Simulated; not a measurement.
# Tl2Cl2Mn2, PBEsol with spin-orbit coupling: a self-consistent calculation at fixed positions

Program: an electronic-structure code (development build), plane waves with its own PAW datasets. The cell is a known structure type with other elements put in, at an estimated volume. It was generated, and needn't be a real material.

## Input

Lengths are in Å, energies in eV and positions fractional. Keys for the starting density, mixing and convergence are left out.

```yaml
crystal:
  lattice:
    - [4.22384374, 0.0, 0.0]
    - [0.0, 3.74969289, 0.0]
    - [0.0, 0.0, 8.9753891]
  atoms:
    - { symbol: Tl, position: [0.75, 0.75, 0.9446] }
    - { symbol: Tl, position: [0.25, 0.25, 0.0554] }
    - { symbol: Cl, position: [0.25, 0.25, 0.66804] }
    - { symbol: Cl, position: [0.75, 0.75, 0.33196] }
    - { symbol: Mn, position: [0.25, 0.75, 0.88068], spin: 4.5, spin_axis: [1.0, 0.0, 0.0] }
    - { symbol: Mn, position: [0.75, 0.25, 0.11932], spin: 4.5, spin_axis: [1.0, 0.0, 0.0] }
kpoints:
  mp_grid: { grid: [4, 5, 2], shift: [0.0, 0.0, 0.5] }
magnetization:
  noncollinear: true
  spin_orbit: true
scf:
  occupations: { method: fermi_dirac }
hamiltonian:
  pseudopotentials: { kind: paw_fr }
  xc: pbesol
basis:
  ecutwfc: 420
```

## Result

- Free energy: -32514.0007 eV per cell, -5419.0001 eV per atom (its zero depends on the PAW datasets)
- Energy extrapolated to zero smearing: -32513.9553 eV per cell
- Valence electrons: 70
- k-points at the start of the run: 9
- Spin: spinor wavefunctions
- Total spin moment of the cell: about (6.5, 0.0, 0.0) μB

Electrons near each atom are the smooth valence density's integral over a sphere (radii in Å: Tl 1.40, Cl 1.28, Mn 1.40). The spheres may overlap, only waves up to 11 Å⁻¹ are summed, and the values aren't ionic charges. The spin moments are the program's own, under a smooth weight round each atom that overlaps its neighbours', so an atom can show some of a neighbour's spin and they needn't add up to the total.

| Atom | Electrons | Spin moment (x, y, z), μB |
|---|---|---|
| Tl 1 | 12.13 | 0.14, 0.00, 0.00 |
| Tl 2 | 12.13 | 0.14, 0.00, 0.00 |
| Cl 3 | 6.07 | 0.05, 0.00, 0.00 |
| Cl 4 | 6.07 | 0.05, 0.00, 0.00 |
| Mn 5 | 15.21 | 2.90, 0.00, 0.00 |
| Mn 6 | 15.21 | 2.90, 0.00, 0.00 |

Long-wave Fourier components of the smooth valence density, as its integral over the cell times exp(-iG·r), in electrons:

| h k l | d, Å | Re | Im |
|---|---|---|---|
| 0 0 1 | 8.975 | 36.8 | 0.00 |
| 0 0 2 | 4.488 | 11.3 | 0.00 |
| 1 0 1 | 3.822 | 18.0 | 0.00 |
| 1 0 -1 | 3.822 | -18.0 | 0.00 |
| 0 1 1 | 3.460 | -13.3 | 0.00 |
| 0 1 -1 | 3.460 | 13.3 | 0.00 |
| 1 0 2 | 3.076 | 5.94 | 0.00 |
| 1 0 -2 | 3.076 | -5.94 | 0.00 |
| 0 0 3 | 2.992 | 1.10 | 0.00 |
| 0 1 2 | 2.877 | -34.3 | 0.00 |
| 0 1 -2 | 2.877 | 34.3 | 0.00 |
| 1 1 0 | 2.804 | 1.05 | 0.00 |
| 1 -1 0 | 2.804 | -1.05 | 0.00 |
| 1 1 1 | 2.677 | 5.73 | 0.00 |

This state isn't known to be the ground state.
